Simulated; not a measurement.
# O, PBE: a self-consistent calculation at fixed positions

Program: an electronic-structure code (development build), plane waves with its own PAW datasets. The system is an isolated atom, molecule or cluster in a periodic box.

## Input

Lengths are in Å, energies in eV and positions fractional. Keys for the starting density, mixing and convergence are left out.

```yaml
crystal:
  lattice:
    - [10.715173, 0.0, 0.0]
    - [0.0, 11.834719, 0.0]
    - [0.0, 0.0, 9.735363]
  atoms:
    - { symbol: O, position: [0.786298, 0.182512, 0.624055] }
kpoints:
  mp_grid: { grid: [1, 1, 1], shift: [0.0, 0.0, 0.0] }
magnetization:
  spin_polarized: false
scf:
  occupations: { method: fermi_dirac }
  lower_state_search: "off"
hamiltonian:
  pseudopotentials: { kind: paw }
  xc: pbe
basis:
  ecutwfc: 420
```

## Result

- Free energy: -560.3393 eV per cell, -560.3393 eV per atom (its zero depends on the PAW datasets)
- Energy extrapolated to zero smearing: -560.1484 eV per cell
- Valence electrons: 6
- k-points at the start of the run: 1
- Spin: not polarised

Electrons near each atom are the smooth valence density's integral over a sphere (radii in Å: O 0.95). The spheres may overlap, only waves up to 11 Å⁻¹ are summed, and the values aren't ionic charges.

| Atom | Electrons |
|---|---|
| O 1 | 5.00 |

Long-wave Fourier components of the smooth valence density, as its integral over the cell times exp(-iG·r), in electrons:

| h k l | d, Å | Re | Im |
|---|---|---|---|
| 0 1 0 | 11.835 | 2.41 | -5.33 |
| 1 0 0 | 10.715 | 1.31 | 5.67 |
| 0 0 1 | 9.735 | -4.11 | 4.06 |
| 1 1 0 | 7.943 | 5.56 | 1.10 |
| 1 -1 0 | 7.943 | -4.51 | 3.44 |
| 0 1 1 | 7.518 | 1.96 | 5.28 |
| 0 1 -1 | 7.518 | -5.26 | 2.02 |
| 1 0 1 | 7.205 | -4.74 | -2.99 |
| 1 0 -1 | 7.205 | 2.94 | -4.77 |
| 1 1 1 | 6.154 | -4.56 | 3.01 |
| 1 1 -1 | 6.154 | -3.07 | -4.53 |
| 1 -1 1 | 6.154 | 0.76 | -5.42 |
| 1 -1 -1 | 6.154 | 5.43 | 0.69 |
| 0 2 0 | 5.917 | -3.59 | -4.07 |

This state isn't known to be the ground state.
